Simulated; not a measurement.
# Pr2Lu2Se6, a composed functional: a self-consistent calculation at fixed positions

Program: an electronic-structure code (development build), plane waves with its own PAW datasets. The cell is strained, with displaced atoms. It was generated, and needn't be a real material.

## Input

Lengths are in Å, energies in eV and positions fractional. Keys for the starting density, mixing and convergence are left out.

```yaml
crystal:
  lattice:
    - [3.932447, 0.039428, -0.102127]
    - [1.902256, -6.608518, -0.191148]
    - [0.251544, -0.212671, -9.981637]
  atoms:
    - { symbol: Pr, position: [0.713567, 0.506106, 0.755272] }
    - { symbol: Pr, position: [0.312911, 0.46907, 0.26226] }
    - { symbol: Lu, position: [0.026674, 0.999693, 0.026038] }
    - { symbol: Lu, position: [0.989269, 0.016317, 0.49353] }
    - { symbol: Se, position: [0.328914, 0.269655, 0.943532] }
    - { symbol: Se, position: [0.677515, 0.704909, 0.461951] }
    - { symbol: Se, position: [0.675348, 0.715676, 0.055184] }
    - { symbol: Se, position: [0.332483, 0.274167, 0.566064] }
    - { symbol: Se, position: [0.068936, 0.873574, 0.772736] }
    - { symbol: Se, position: [0.960303, 0.179704, 0.263058] }
kpoints:
  mp_grid: { grid: [5, 3, 2], shift: [0.0, 0.5, 0.5] }
magnetization:
  spin_polarized: false
scf:
  occupations: { method: fermi_dirac }
  lower_state_search: "off"
hamiltonian:
  pseudopotentials: { kind: paw }
  xc: { exchange: { slater: 0.13, b88: 0.87 }, correlation: pbesol }
basis:
  ecutwfc: 420
```

## Result

- Free energy: -76171.6057 eV per cell, -7617.1606 eV per atom (its zero depends on the PAW datasets)
- Energy extrapolated to zero smearing: -76171.0809 eV per cell
- Valence electrons: 172
- k-points at the start of the run: 15
- Spin: not polarised

Electrons near each atom are the smooth valence density's integral over a sphere (radii in Å: Pr 1.40, Lu 1.40, Se 1.40). The spheres may overlap, only waves up to 11 Å⁻¹ are summed, and the values aren't ionic charges.

| Atom | Electrons |
|---|---|
| Pr 1 | 10.32 |
| Pr 2 | 10.41 |
| Lu 3 | 23.01 |
| Lu 4 | 22.96 |
| Se 5 | 15.15 |
| Se 6 | 15.05 |
| Se 7 | 15.10 |
| Se 8 | 15.14 |
| Se 9 | 15.06 |
| Se 10 | 15.38 |

Long-wave Fourier components of the smooth valence density, as its integral over the cell times exp(-iG·r), in electrons:

| h k l | d, Å | Re | Im |
|---|---|---|---|
| 0 0 1 | 9.965 | -0.01 | -2.20 |
| 0 1 0 | 6.623 | 29.6 | -7.27 |
| 0 1 1 | 5.629 | -4.20 | 4.13 |
| 0 1 -1 | 5.409 | 9.11 | 4.57 |
| 0 0 2 | 4.982 | 38.9 | -0.56 |
| 0 1 2 | 4.067 | 32.9 | 1.69 |
| 0 1 -2 | 3.901 | 30.1 | 6.55 |
| 1 0 0 | 3.788 | 33.8 | -3.19 |
| 1 1 0 | 3.744 | 21.7 | -10.3 |
| 1 0 1 | 3.586 | 9.14 | -10.2 |
| 1 1 1 | 3.578 | -10.8 | -3.61 |
| 1 0 -1 | 3.497 | -8.38 | -0.59 |
| 1 1 -1 | 3.436 | 10.4 | 0.90 |
| 0 0 3 | 3.322 | -4.09 | -6.66 |

This state isn't known to be the ground state.
